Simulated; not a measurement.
# Te2Na3Ca, a composed functional: a self-consistent calculation at fixed positions

Program: an electronic-structure code (development build), plane waves with its own PAW datasets. The cell is a crystal's, with a point defect. It was generated, and needn't be a real material.

## Input

Lengths are in Å, energies in eV and positions fractional. Keys for the starting density, mixing and convergence are left out.

```yaml
crystal:
  lattice:
    - [-3.628939, 7.580756, 3.866776]
    - [3.665642, 0.088443, 3.726592]
    - [3.708275, 3.807141, 0.04581]
  atoms:
    - { symbol: Te, position: [0.003702, 0.007756, 0.995972] }
    - { symbol: Te, position: [0.502814, 0.52334, 0.001421] }
    - { symbol: Na, position: [0.113444, 0.342044, 0.273146] }
    - { symbol: Na, position: [0.609278, 0.879201, 0.258656] }
    - { symbol: Ca, position: [0.371446, 0.172583, 0.721053] }
    - { symbol: Na, position: [0.870464, 0.633513, 0.742157] }
kpoints:
  mp_grid: { grid: [2, 4, 4], shift: [0.0, 0.0, 0.0] }
magnetization:
  spin_polarized: false
scf:
  occupations: { method: fermi_dirac, width: 0.0117 }
  lower_state_search: "off"
hamiltonian:
  pseudopotentials: { kind: paw }
  xc: { exchange: rpw86, correlation: vwn5 }
basis:
  ecutwfc: 420
```

## Result

- Free energy: -20567.2071 eV per cell, -3427.8679 eV per atom (its zero depends on the PAW datasets)
- Energy extrapolated to zero smearing: -20567.2044 eV per cell
- Valence electrons: 69
- k-points at the start of the run: 20
- Spin: not polarised

Electrons near each atom are the smooth valence density's integral over a sphere (radii in Å: Te 1.40, Na 1.40, Ca 1.40). The spheres may overlap, only waves up to 11 Å⁻¹ are summed, and the values aren't ionic charges.

| Atom | Electrons |
|---|---|
| Te 1 | 14.21 |
| Te 2 | 14.23 |
| Na 3 | 8.24 |
| Na 4 | 8.25 |
| Ca 5 | 8.42 |
| Na 6 | 8.22 |

Long-wave Fourier components of the smooth valence density, as its integral over the cell times exp(-iG·r), in electrons:

| h k l | d, Å | Re | Im |
|---|---|---|---|
| 1 0 0 | 8.673 | -0.54 | -0.63 |
| 1 0 1 | 4.523 | -0.21 | 1.97 |
| 0 1 1 | 4.476 | -0.27 | 0.01 |
| 0 1 0 | 4.453 | -0.17 | -0.66 |
| 1 1 1 | 4.365 | 22.7 | -2.37 |
| 2 0 0 | 4.337 | 26.3 | -1.14 |
| 0 0 1 | 4.296 | 21.2 | -0.22 |
| 1 -1 0 | 4.231 | 27.0 | 2.53 |
| 2 0 1 | 3.775 | -5.32 | -4.07 |
| 1 1 0 | 3.737 | -5.24 | -3.22 |
| 1 -1 -1 | 3.677 | -5.63 | -0.98 |
| 2 1 1 | 3.500 | 0.83 | 1.72 |
| 1 0 -1 | 3.409 | 0.84 | -0.19 |
| 2 -1 0 | 3.373 | 1.45 | -4.12 |

This state isn't known to be the ground state.
